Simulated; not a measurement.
# Br6Rb2Zr, PBE: a self-consistent calculation at fixed positions

Program: an electronic-structure code (development build), plane waves with its own PAW datasets. The cell is a known structure type with other elements put in, then strained and with its atoms displaced. It was generated, and needn't be a real material.

## Input

Lengths are in Å, energies in eV and positions fractional. Keys for the starting density, mixing and convergence are left out.

```yaml
crystal:
  lattice:
    - [7.563108, -0.021653, 0.000867]
    - [-3.800306, 6.358979, 0.116712]
    - [0.000679, 0.105843, 5.829916]
  atoms:
    - { symbol: Br, position: [0.161472, 0.821155, 0.171052], spin: 0.1111 }
    - { symbol: Br, position: [0.166664, 0.331138, 0.217531], spin: 0.1111 }
    - { symbol: Br, position: [0.660808, 0.830479, 0.196748], spin: 0.1111 }
    - { symbol: Br, position: [0.839663, 0.174036, 0.793635], spin: 0.1111 }
    - { symbol: Br, position: [0.356149, 0.178746, 0.786683], spin: 0.1111 }
    - { symbol: Br, position: [0.839565, 0.682878, 0.783077], spin: 0.1111 }
    - { symbol: Rb, position: [0.328457, 0.673592, 0.694701], spin: 0.1111 }
    - { symbol: Rb, position: [0.666666, 0.337669, 0.305988], spin: 0.1111 }
    - { symbol: Zr, position: [0.984676, 0.995959, 0.00136], spin: 0.1111 }
kpoints:
  mp_grid: { grid: [3, 3, 3], shift: [0.5, 0.5, 0.0] }
magnetization:
  spin_polarized: true
scf:
  occupations: { method: fermi_dirac, width: 0.0311 }
hamiltonian:
  pseudopotentials: { kind: paw }
  xc: pbe
basis:
  ecutwfc: 420
total_charge: -1.0
```

## Result

- Free energy: -27423.0759 eV per cell, -3047.0084 eV per atom (its zero depends on the PAW datasets)
- Energy extrapolated to zero smearing: -27423.0668 eV per cell
- Valence electrons: 73
- k-points at the start of the run: 14
- Spin: collinear
- Total spin moment of the cell: about 1.0 μB

Electrons near each atom are the smooth valence density's integral over a sphere (radii in Å: Br 1.40, Rb 1.40, Zr 1.40). The spheres may overlap, only waves up to 11 Å⁻¹ are summed, and the values aren't ionic charges. The spin moments are the program's own, from other spheres that don't overlap.

| Atom | Electrons | Spin moment, μB |
|---|---|---|
| Br 1 | 6.27 | 0.01 |
| Br 2 | 6.23 | 0.00 |
| Br 3 | 6.31 | 0.01 |
| Br 4 | 6.29 | 0.01 |
| Br 5 | 6.19 | 0.00 |
| Br 6 | 6.29 | 0.00 |
| Rb 7 | 7.46 | 0.01 |
| Rb 8 | 7.46 | 0.01 |
| Zr 9 | 10.62 | 0.41 |

Long-wave Fourier components of the smooth valence density, as its integral over the cell times exp(-iG·r), in electrons:

| h k l | d, Å | Re | Im |
|---|---|---|---|
| 1 -1 0 | 6.513 | 8.02 | 0.41 |
| 1 0 0 | 6.480 | 8.43 | 1.00 |
| 0 1 0 | 6.345 | 8.16 | 0.61 |
| 0 0 1 | 5.827 | 14.4 | 0.58 |
| 1 -1 -1 | 4.383 | 11.8 | 0.88 |
| 1 0 1 | 4.374 | 13.4 | 0.39 |
| 0 1 1 | 4.372 | 10.0 | 2.26 |
| 1 -1 1 | 4.303 | 9.43 | -0.21 |
| 1 0 -1 | 4.292 | 9.45 | 0.52 |
| 0 1 -1 | 4.216 | 13.9 | 0.70 |
| 2 -1 0 | 3.781 | 9.78 | 2.84 |
| 1 -2 0 | 3.701 | 9.76 | 0.99 |
| 1 1 0 | 3.683 | 9.74 | 1.97 |
| 2 -2 0 | 3.257 | -7.50 | 0.67 |

This state isn't known to be the ground state.
